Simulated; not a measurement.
# Ge4Rh4Lu4, PBE: a self-consistent calculation at fixed positions

Program: an electronic-structure code (development build), plane waves with its own PAW datasets. The cell matches entry 1521569 of the Crystallography Open Database, at 0.971 times its volume per atom.

## Input

Lengths are in Å, energies in eV and positions fractional. Keys for the starting density, mixing and convergence are left out.

```yaml
crystal:
  lattice:
    - [6.670773, 0.0, 0.0]
    - [0.0, 4.175175, 0.0]
    - [0.0, 0.0, 7.420443]
  atoms:
    - { symbol: Ge, position: [0.788, 0.25, 0.607] }
    - { symbol: Ge, position: [0.712, 0.75, 0.107] }
    - { symbol: Ge, position: [0.288, 0.25, 0.893] }
    - { symbol: Ge, position: [0.212, 0.75, 0.393] }
    - { symbol: Rh, position: [0.155, 0.25, 0.561] }
    - { symbol: Rh, position: [0.345, 0.75, 0.061] }
    - { symbol: Rh, position: [0.655, 0.25, 0.939] }
    - { symbol: Rh, position: [0.845, 0.75, 0.439] }
    - { symbol: Lu, position: [0.506, 0.25, 0.301] }
    - { symbol: Lu, position: [0.994, 0.75, 0.801] }
    - { symbol: Lu, position: [0.006, 0.25, 0.199] }
    - { symbol: Lu, position: [0.494, 0.75, 0.699] }
kpoints:
  mp_grid: { grid: [3, 4, 3], shift: [0.5, 0.5, 0.5] }
magnetization:
  spin_polarized: false
scf:
  occupations: { method: fermi_dirac }
  lower_state_search: "off"
hamiltonian:
  pseudopotentials: { kind: paw }
  xc: pbe
basis:
  ecutwfc: 420
```

## Result

- Free energy: -101732.3644 eV per cell, -8477.6970 eV per atom (its zero depends on the PAW datasets)
- Energy extrapolated to zero smearing: -101732.2822 eV per cell
- Valence electrons: 224
- k-points at the start of the run: 8
- Spin: not polarised

Electrons near each atom are the smooth valence density's integral over a sphere (radii in Å: Ge 1.40, Rh 1.40, Lu 1.40). The spheres may overlap, only waves up to 11 Å⁻¹ are summed, and the values aren't ionic charges.

| Atom | Electrons |
|---|---|
| Ge 1 | 13.40 |
| Ge 2 | 13.40 |
| Ge 3 | 13.40 |
| Ge 4 | 13.40 |
| Rh 5 | 16.56 |
| Rh 6 | 16.56 |
| Rh 7 | 16.56 |
| Rh 8 | 16.56 |
| Lu 9 | 22.97 |
| Lu 10 | 22.97 |
| Lu 11 | 22.97 |
| Lu 12 | 22.97 |

Long-wave Fourier components of the smooth valence density, as its integral over the cell times exp(-iG·r), in electrons:

| h k l | d, Å | Re | Im |
|---|---|---|---|
| 1 0 1 | 4.961 | -11.7 | 0.00 |
| 1 0 -1 | 4.961 | -11.7 | 0.00 |
| 0 0 2 | 3.710 | -15.9 | 0.00 |
| 0 1 1 | 3.639 | -27.0 | 0.00 |
| 0 1 -1 | 3.639 | 27.0 | 0.00 |
| 2 0 0 | 3.335 | 19.0 | 0.00 |
| 1 0 2 | 3.242 | 10.5 | 0.00 |
| 1 0 -2 | 3.242 | -10.5 | 0.00 |
| 1 1 1 | 3.194 | 3.36 | 0.00 |
| 1 1 -1 | 3.194 | 3.36 | 0.00 |
| 1 -1 1 | 3.194 | -3.36 | 0.00 |
| 1 -1 -1 | 3.194 | -3.36 | 0.00 |
| 2 0 1 | 3.042 | -1.06 | 0.00 |
| 2 0 -1 | 3.042 | 1.06 | 0.00 |

This state isn't known to be the ground state.
